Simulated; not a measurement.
# InLa3, r2SCAN +U: a self-consistent calculation at fixed positions

Program: an electronic-structure code (development build), plane waves with its own PAW datasets. The cell is a known structure type with other elements put in, at an estimated volume. It was generated, and needn't be a real material.

## Input

Lengths are in Å, energies in eV and positions fractional. Keys for the starting density, mixing and convergence are left out.

```yaml
crystal:
  lattice:
    - [5.065906, 0.0, 0.0]
    - [0.0, 5.065906, 0.0]
    - [0.0, 0.0, 5.065906]
  atoms:
    - { symbol: In, position: [0.0, 0.0, 0.0] }
    - { symbol: La, position: [0.0, 0.5, 0.5] }
    - { symbol: La, position: [0.5, 0.0, 0.5] }
    - { symbol: La, position: [0.5, 0.5, 0.0] }
kpoints:
  mp_grid: { grid: [4, 4, 4], shift: [0.0, 0.0, 0.0] }
magnetization:
  spin_polarized: false
scf:
  occupations: { method: fermi_dirac }
  lower_state_search: "off"
hamiltonian:
  pseudopotentials: { kind: paw }
  xc: r2scan
  hubbard:
    projectors: all-electron-ortho-atomic
    sites: [{ species: In, l: d, u_eff: 4.74 }]
basis:
  ecutwfc: 500
```

## Result

- Free energy: -24407.3848 eV per cell, -6101.8462 eV per atom (its zero depends on the PAW datasets)
- Energy extrapolated to zero smearing: -24407.2858 eV per cell
- Valence electrons: 46
- k-points at the start of the run: 10
- Spin: not polarised

Electrons near each atom are the smooth valence density's integral over a sphere (radii in Å: In 1.40, La 1.40). The spheres may overlap, only waves up to 11 Å⁻¹ are summed, and the values aren't ionic charges.

| Atom | Electrons |
|---|---|
| In 1 | 11.50 |
| La 2 | 8.28 |
| La 3 | 8.28 |
| La 4 | 8.28 |

Eigenvalues of the Hubbard occupation matrices (for one spin):

- In 1 4d: 1.00 1.00 1.00 1.00 1.00

Long-wave Fourier components of the smooth valence density, as its integral over the cell times exp(-iG·r), in electrons:

| h k l | d, Å | Re | Im |
|---|---|---|---|
| 0 0 1 | 5.066 | 3.20 | 0.00 |
| 0 1 0 | 5.066 | 3.20 | 0.00 |
| 1 0 0 | 5.066 | 3.20 | 0.00 |
| 0 1 1 | 3.582 | 3.64 | 0.00 |
| 0 1 -1 | 3.582 | 3.64 | 0.00 |
| 1 0 1 | 3.582 | 3.64 | 0.00 |
| 1 0 -1 | 3.582 | 3.64 | 0.00 |
| 1 1 0 | 3.582 | 3.64 | 0.00 |
| 1 -1 0 | 3.582 | 3.64 | 0.00 |
| 1 1 1 | 2.925 | 18.6 | 0.00 |
| 1 1 -1 | 2.925 | 18.6 | 0.00 |
| 1 -1 1 | 2.925 | 18.6 | 0.00 |
| 1 -1 -1 | 2.925 | 18.6 | 0.00 |
| 0 0 2 | 2.533 | 14.9 | 0.00 |

This state isn't known to be the ground state.
